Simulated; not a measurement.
# Ga4NaBaO8, a composed functional: a self-consistent calculation at fixed positions

Program: an electronic-structure code (development build), plane waves with its own PAW datasets. The cell is a known structure type with other elements put in, then strained and with its atoms displaced. It was generated, and needn't be a real material.

## Input

Lengths are in Å, energies in eV and positions fractional. Keys for the starting density, mixing and convergence are left out.

```yaml
crystal:
  lattice:
    - [-0.058978, 0.026068, 5.112984]
    - [4.118908, -4.586085, 2.486077]
    - [4.180228, 4.588184, -2.580396]
  atoms:
    - { symbol: Ga, position: [0.638143, 0.10048, 0.452034] }
    - { symbol: Ga, position: [0.277984, 0.885436, 0.557258] }
    - { symbol: Ga, position: [0.636744, 0.539423, 0.876805] }
    - { symbol: Ga, position: [0.311964, 0.42471, 0.115789] }
    - { symbol: Na, position: [0.931633, 0.503593, 0.515856] }
    - { symbol: Ba, position: [0.996571, 0.00803, 0.002701] }
    - { symbol: O, position: [0.263869, 0.119662, 0.46259] }
    - { symbol: O, position: [0.952549, 0.859546, 0.531182] }
    - { symbol: O, position: [0.29421, 0.526647, 0.899042] }
    - { symbol: O, position: [0.91612, 0.456589, 0.116466] }
    - { symbol: O, position: [0.425734, 0.680764, 0.334368] }
    - { symbol: O, position: [0.77625, 0.33095, 0.667013] }
    - { symbol: O, position: [0.567529, 0.195206, 0.194395] }
    - { symbol: O, position: [0.600801, 0.814134, 0.808785] }
kpoints:
  mp_grid: { grid: [4, 3, 3], shift: [0.0, 0.5, 0.5] }
magnetization:
  spin_polarized: false
scf:
  occupations: { method: cold, width: 0.2414 }
  lower_state_search: "off"
hamiltonian:
  pseudopotentials: { kind: paw }
  xc:
    exchange: { pbe: { weight: 1.0, kappa: 1.161, mu: 0.1553 } }
    correlation: { pbe: { weight: 1.0, beta: 0.0609 } }
basis:
  ecutwfc: 420
```

## Result

- Free energy: -26905.3067 eV per cell, -1921.8076 eV per atom (its zero depends on the PAW datasets)
- Energy extrapolated to zero smearing: -26905.3387 eV per cell
- Valence electrons: 119
- k-points at the start of the run: 19
- Spin: not polarised

Electrons near each atom are the smooth valence density's integral over a sphere (radii in Å: Ga 1.40, Na 1.40, Ba 1.40, O 0.95). The spheres may overlap, only waves up to 11 Å⁻¹ are summed, and the values aren't ionic charges.

| Atom | Electrons |
|---|---|
| Ga 1 | 13.12 |
| Ga 2 | 13.87 |
| Ga 3 | 13.48 |
| Ga 4 | 13.89 |
| Na 5 | 8.41 |
| Ba 6 | 7.36 |
| O 7 | 5.71 |
| O 8 | 5.83 |
| O 9 | 5.78 |
| O 10 | 5.72 |
| O 11 | 5.53 |
| O 12 | 5.64 |
| O 13 | 5.86 |
| O 14 | 5.69 |

Long-wave Fourier components of the smooth valence density, as its integral over the cell times exp(-iG·r), in electrons:

| h k l | d, Å | Re | Im |
|---|---|---|---|
| 0 0 1 | 6.164 | -9.73 | 1.06 |
| 0 1 0 | 6.160 | -8.66 | -1.82 |
| 0 1 -1 | 4.600 | -14.5 | -2.25 |
| 1 0 0 | 4.488 | -12.1 | 1.29 |
| 1 1 -1 | 4.449 | -14.2 | 0.48 |
| 1 0 -1 | 4.397 | 6.18 | -2.97 |
| 1 1 0 | 4.308 | 7.91 | -2.33 |
| 0 1 1 | 4.149 | -41.0 | -5.05 |
| 1 -1 0 | 3.192 | -7.93 | -4.25 |
| 1 1 -2 | 3.165 | -8.13 | 0.41 |
| 1 0 1 | 3.159 | -14.5 | 1.47 |
| 1 2 -1 | 3.131 | -10.3 | -0.77 |
| 0 0 2 | 3.082 | 24.5 | -1.98 |
| 0 2 0 | 3.080 | 23.1 | 4.37 |

This state isn't known to be the ground state.
